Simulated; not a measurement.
# Se3Y3, r2SCAN: a self-consistent calculation at fixed positions

Program: an electronic-structure code (development build), plane waves with its own PAW datasets. The cell is a slab in vacuum. It was generated, and needn't be a real material.

## Input

Lengths are in Å, energies in eV and positions fractional. Keys for the starting density, mixing and convergence are left out.

```yaml
crystal:
  lattice:
    - [4.081159, 0.0, 0.0]
    - [2.006588, 3.623187, 0.0]
    - [0.0, 0.0, 25.27801785]
  atoms:
    - { symbol: Se, position: [0.090868, 0.060547, 0.33626054] }
    - { symbol: Se, position: [0.447383, 0.40862, 0.46596887] }
    - { symbol: Se, position: [0.792562, 0.733265, 0.59405339] }
    - { symbol: "Y", position: [0.773056, 0.726696, 0.39835261] }
    - { symbol: "Y", position: [0.127309, 0.055688, 0.52895859] }
    - { symbol: "Y", position: [0.479171, 0.393414, 0.66373946] }
kpoints:
  mp_grid: { grid: [5, 5, 1], shift: [0.5, 0.0, 0.0] }
magnetization:
  spin_polarized: false
scf:
  occupations: { method: fermi_dirac }
  lower_state_search: "off"
hamiltonian:
  pseudopotentials: { kind: paw }
  xc: r2scan
efield:
  axis: 3
  dipole_correction: true
basis:
  ecutwfc: 500
```

## Result

- Free energy: -28023.5071 eV per cell, -4670.5845 eV per atom (its zero depends on the PAW datasets)
- Energy extrapolated to zero smearing: -28023.4519 eV per cell
- Valence electrons: 81
- k-points at the start of the run: 13
- Spin: not polarised

Electrons near each atom are the smooth valence density's integral over a sphere (radii in Å: Se 1.40, Y 1.40). The spheres may overlap, only waves up to 11 Å⁻¹ are summed, and the values aren't ionic charges.

| Atom | Electrons |
|---|---|
| Se 1 | 15.03 |
| Se 2 | 15.27 |
| Se 3 | 15.20 |
| Y 4 | 8.78 |
| Y 5 | 8.86 |
| Y 6 | 8.68 |

Long-wave Fourier components of the smooth valence density, as its integral over the cell times exp(-iG·r), in electrons:

| h k l | d, Å | Re | Im |
|---|---|---|---|
| 0 0 1 | 25.278 | -61.8 | -3.38 |
| 0 0 2 | 12.639 | 20.6 | 2.89 |
| 0 0 3 | 8.426 | 10.8 | 1.46 |
| 0 0 4 | 6.319 | -14.8 | -5.01 |
| 0 0 5 | 5.056 | 0.90 | 2.53 |
| 0 0 6 | 4.213 | 9.64 | 6.00 |
| 0 1 0 | 3.623 | 0.11 | 1.16 |
| 0 0 7 | 3.611 | -6.03 | -14.7 |
| 0 1 1 | 3.587 | -2.11 | -12.7 |
| 0 1 -1 | 3.587 | 7.27 | 8.50 |
| 1 0 0 | 3.570 | 1.22 | 1.97 |
| 1 1 0 | 3.542 | 3.19 | 0.17 |
| 1 0 1 | 3.535 | -6.34 | -11.8 |
| 1 0 -1 | 3.535 | 9.13 | 6.75 |

This state isn't known to be the ground state.
